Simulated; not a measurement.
# Ni4Yb2, r2SCAN: a self-consistent calculation at fixed positions

Program: an electronic-structure code (development build), plane waves with its own PAW datasets. The cell is a known structure type with other elements put in, at an estimated volume. It was generated, and needn't be a real material.

## Input

Lengths are in Å, energies in eV and positions fractional. Keys for the starting density, mixing and convergence are left out.

```yaml
crystal:
  lattice:
    - [0.0, 3.626051, 3.626051]
    - [3.626051, 0.0, 3.626051]
    - [3.626051, 3.626051, 0.0]
  atoms:
    - { symbol: Ni, position: [0.625, 0.625, 0.625] }
    - { symbol: Ni, position: [0.125, 0.625, 0.625] }
    - { symbol: Ni, position: [0.625, 0.625, 0.125] }
    - { symbol: Ni, position: [0.625, 0.125, 0.625] }
    - { symbol: Yb, position: [0.0, 0.0, 0.0] }
    - { symbol: Yb, position: [0.25, 0.25, 0.25] }
kpoints:
  mp_grid: { grid: [4, 4, 4], shift: [0.0, 0.0, 0.0] }
magnetization:
  spin_polarized: false
scf:
  occupations: { method: fermi_dirac, width: 0.073 }
  lower_state_search: standard
hamiltonian:
  pseudopotentials: { kind: paw }
  xc: r2scan
basis:
  ecutwfc: 500
```

## Result

- Free energy: -50994.6348 eV per cell, -8499.1058 eV per atom (its zero depends on the PAW datasets)
- Energy extrapolated to zero smearing: -50994.5107 eV per cell
- Valence electrons: 120
- k-points at the start of the run: 8
- Spin: not polarised

Electrons near each atom are the smooth valence density's integral over a sphere (radii in Å: Ni 1.38, Yb 1.40). The spheres may overlap, only waves up to 11 Å⁻¹ are summed, and the values aren't ionic charges.

| Atom | Electrons |
|---|---|
| Ni 1 | 17.71 |
| Ni 2 | 17.71 |
| Ni 3 | 17.71 |
| Ni 4 | 17.71 |
| Yb 5 | 22.20 |
| Yb 6 | 22.20 |

Long-wave Fourier components of the smooth valence density, as its integral over the cell times exp(-iG·r), in electrons:

| h k l | d, Å | Re | Im |
|---|---|---|---|
| 0 0 1 | 4.187 | -2.64 | 2.64 |
| 0 1 0 | 4.187 | -2.64 | 2.64 |
| 1 0 0 | 4.187 | -2.64 | 2.64 |
| 1 1 1 | 4.187 | -2.64 | -2.64 |
| 1 2 1 | 2.564 | 29.6 | 0.00 |
| 2 1 1 | 2.564 | 29.6 | 0.00 |
| 0 1 -1 | 2.564 | 29.6 | 0.00 |
| 1 0 -1 | 2.564 | 29.6 | 0.00 |
| 1 1 2 | 2.564 | 29.6 | 0.00 |
| 1 -1 0 | 2.564 | 29.6 | 0.00 |
| 0 1 2 | 2.187 | 28.9 | 28.9 |
| 0 2 1 | 2.187 | 28.9 | 28.9 |
| 1 0 2 | 2.187 | 28.9 | 28.9 |
| 1 1 -1 | 2.187 | 28.9 | -28.9 |

This state isn't known to be the ground state.
